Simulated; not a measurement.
# Cd16Pd16, LDA: a self-consistent calculation at fixed positions

Program: an electronic-structure code (development build), plane waves with its own PAW datasets. The cell is a crystal's, with a point defect. It was generated, and needn't be a real material.

## Input

Lengths are in Å, energies in eV and positions fractional. Keys for the starting density, mixing and convergence are left out.

```yaml
crystal:
  lattice:
    - [6.096162, -0.107459, -7.260497]
    - [-0.077417, 6.143047, 0.02505]
    - [6.040673, -0.047374, 7.21423]
  atoms:
    - { symbol: Cd, position: [0.006147, 0.002694, 0.999774] }
    - { symbol: Cd, position: [0.003771, 0.503933, 0.997473] }
    - { symbol: Cd, position: [0.252874, 0.005194, 0.251123] }
    - { symbol: Cd, position: [0.98599, 0.017474, 0.497842] }
    - { symbol: Cd, position: [0.24655, 0.499861, 0.253835] }
    - { symbol: Cd, position: [2.6e-05, 0.504696, 0.501644] }
    - { symbol: Cd, position: [0.497667, 0.005189, 0.499658] }
    - { symbol: Cd, position: [0.258522, 0.016167, 0.749637] }
    - { symbol: Cd, position: [0.50336, 0.519691, 0.497476] }
    - { symbol: Cd, position: [0.24342, 0.49334, 0.743036] }
    - { symbol: Cd, position: [0.746546, 0.999579, 0.75197] }
    - { symbol: Cd, position: [0.50962, 0.998574, 0.004378] }
    - { symbol: Cd, position: [0.760786, 0.486643, 0.748456] }
    - { symbol: Cd, position: [0.495829, 0.506644, 4.3e-05] }
    - { symbol: Pd, position: [0.744694, 0.997133, 0.245078] }
    - { symbol: Cd, position: [0.749473, 0.498073, 0.24985] }
    - { symbol: Pd, position: [0.002347, 0.26998, 0.261372] }
    - { symbol: Pd, position: [0.002173, 0.761439, 0.250641] }
    - { symbol: Pd, position: [0.24872, 0.245955, 0.491773] }
    - { symbol: Pd, position: [0.989293, 0.245293, 0.742244] }
    - { symbol: Pd, position: [0.241765, 0.747412, 0.497612] }
    - { symbol: Pd, position: [0.00439, 0.75002, 0.753274] }
    - { symbol: Pd, position: [0.49785, 0.249211, 0.748948] }
    - { symbol: Pd, position: [0.255392, 0.246748, 0.999657] }
    - { symbol: Pd, position: [0.50255, 0.747456, 0.76268] }
    - { symbol: Pd, position: [0.247306, 0.748036, 0.002482] }
    - { symbol: Pd, position: [0.7572, 0.266269, 0.996522] }
    - { symbol: Pd, position: [0.500912, 0.241443, 0.246416] }
    - { symbol: Pd, position: [0.745635, 0.757474, 0.99779] }
    - { symbol: Pd, position: [0.508367, 0.749592, 0.255796] }
    - { symbol: Pd, position: [0.74956, 0.252996, 0.494629] }
    - { symbol: Cd, position: [0.744771, 0.744636, 0.500458] }
kpoints:
  mp_grid: { grid: [2, 3, 2], shift: [0.0, 0.0, 0.0] }
magnetization:
  spin_polarized: false
scf:
  occupations: { method: gaussian, width: 0.0606 }
  lower_state_search: "off"
hamiltonian:
  pseudopotentials: { kind: paw }
  xc: lda
basis:
  ecutwfc: 420
```

## Result

- Free energy: -239410.8397 eV per cell, -7481.5887 eV per atom (its zero depends on the PAW datasets)
- Energy extrapolated to zero smearing: -239410.8248 eV per cell
- Valence electrons: 608
- k-points at the start of the run: 8
- Spin: not polarised

Electrons near each atom are the smooth valence density's integral over a sphere (radii in Å: Cd 1.40, Pd 1.40). The spheres may overlap, only waves up to 11 Å⁻¹ are summed, and the values aren't ionic charges.

| Atom | Electrons |
|---|---|
| Cd 1 | 18.89 |
| Cd 2 | 18.91 |
| Cd 3 | 18.93 |
| Cd 4 | 18.93 |
| Cd 5 | 18.93 |
| Cd 6 | 18.97 |
| Cd 7 | 18.91 |
| Cd 8 | 18.90 |
| Cd 9 | 18.92 |
| Cd 10 | 18.90 |
| Cd 11 | 18.93 |
| Cd 12 | 18.93 |
| Cd 13 | 18.95 |
| Cd 14 | 18.92 |
| Pd 15 | 17.27 |
| Cd 16 | 18.91 |
| Pd 17 | 17.28 |
| Pd 18 | 17.25 |
| Pd 19 | 17.30 |
| Pd 20 | 17.33 |
| Pd 21 | 17.26 |
| Pd 22 | 17.28 |
| Pd 23 | 17.27 |
| Pd 24 | 17.27 |
| Pd 25 | 17.28 |
| Pd 26 | 17.26 |
| Pd 27 | 17.26 |
| Pd 28 | 17.28 |
| Pd 29 | 17.27 |
| Pd 30 | 17.31 |
| Pd 31 | 17.33 |
| Cd 32 | 18.96 |

Long-wave Fourier components of the smooth valence density, as its integral over the cell times exp(-iG·r), in electrons:

| h k l | d, Å | Re | Im |
|---|---|---|---|
| 1 0 0 | 9.333 | 0.38 | 2.49 |
| 0 0 1 | 9.264 | -3.49 | -0.04 |
| 1 0 -1 | 7.237 | 0.41 | -4.42 |
| 0 1 0 | 6.141 | -3.05 | -1.32 |
| 1 0 1 | 6.067 | -6.25 | 0.05 |
| 1 -1 0 | 5.189 | -2.52 | 2.35 |
| 0 1 -1 | 5.152 | -0.84 | 0.49 |
| 0 1 1 | 5.086 | 4.71 | 2.86 |
| 1 1 0 | 5.073 | -8.78 | -5.16 |
| 1 -1 -1 | 4.701 | 0.66 | -1.75 |
| 2 0 0 | 4.667 | -0.11 | -3.20 |
| 1 1 -1 | 4.664 | 3.76 | 2.57 |
| 0 0 2 | 4.632 | 3.89 | 6.56 |
| 2 0 -1 | 4.495 | 8.75 | -0.98 |

This state isn't known to be the ground state.
